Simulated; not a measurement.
# K3Au3Pb2, PBE: a self-consistent calculation at fixed positions

Program: an electronic-structure code (development build), plane waves with its own PAW datasets. The cell is a known structure type with other elements put in, at an estimated volume. It was generated, and needn't be a real material.

## Input

Lengths are in Å, energies in eV and positions fractional. Keys for the starting density, mixing and convergence are left out.

```yaml
crystal:
  lattice:
    - [3.205217, 5.551596, 0.0]
    - [-3.205217, 5.551596, 0.0]
    - [-3.205217, 1.850529, 7.193455]
  atoms:
    - { symbol: K, position: [0.5, 0.0, 0.5] }
    - { symbol: K, position: [0.0813, 0.8374, 0.2439] }
    - { symbol: K, position: [0.9187, 0.1626, 0.7561] }
    - { symbol: Au, position: [0.5, 0.5, 0.0] }
    - { symbol: Au, position: [0.0, 0.5, 0.0] }
    - { symbol: Au, position: [0.5, 0.0, 0.0] }
    - { symbol: Pb, position: [0.2471, 0.5058, 0.7413] }
    - { symbol: Pb, position: [0.7529, 0.4942, 0.2587] }
kpoints:
  mp_grid: { grid: [4, 4, 3], shift: [0.0, 0.5, 0.5] }
magnetization:
  spin_polarized: false
scf:
  occupations: { method: fermi_dirac }
  lower_state_search: "off"
hamiltonian:
  pseudopotentials: { kind: paw }
  xc: pbe
basis:
  ecutwfc: 420
```

## Result

- Free energy: -67874.9903 eV per cell, -8484.3738 eV per atom (its zero depends on the PAW datasets)
- Energy extrapolated to zero smearing: -67874.9074 eV per cell
- Valence electrons: 112
- k-points at the start of the run: 16
- Spin: not polarised

Electrons near each atom are the smooth valence density's integral over a sphere (radii in Å: K 1.40, Au 1.40, Pb 1.40). The spheres may overlap, only waves up to 11 Å⁻¹ are summed, and the values aren't ionic charges.

| Atom | Electrons |
|---|---|
| K 1 | 7.80 |
| K 2 | 7.84 |
| K 3 | 7.84 |
| Au 4 | 17.88 |
| Au 5 | 17.88 |
| Au 6 | 17.88 |
| Pb 7 | 12.25 |
| Pb 8 | 12.25 |

Long-wave Fourier components of the smooth valence density, as its integral over the cell times exp(-iG·r), in electrons:

| h k l | d, Å | Re | Im |
|---|---|---|---|
| 0 0 1 | 7.194 | 43.6 | 0.00 |
| 0 1 1 | 5.377 | -10.5 | 0.00 |
| 1 0 0 | 5.377 | -10.5 | 0.00 |
| 1 1 0 | 5.377 | -10.5 | 0.00 |
| 0 1 0 | 4.936 | -23.4 | 0.00 |
| 1 0 -1 | 4.936 | -23.4 | 0.00 |
| 1 1 1 | 4.936 | -23.4 | 0.00 |
| 0 1 2 | 3.869 | 5.08 | 0.00 |
| 1 0 1 | 3.869 | 5.07 | 0.00 |
| 1 1 -1 | 3.869 | 5.07 | 0.00 |
| 0 0 2 | 3.597 | 17.0 | 0.00 |
| 1 1 2 | 3.407 | -26.1 | 0.00 |
| 0 1 -1 | 3.407 | -26.1 | 0.00 |
| 1 0 -2 | 3.407 | -26.1 | 0.00 |

This state isn't known to be the ground state.
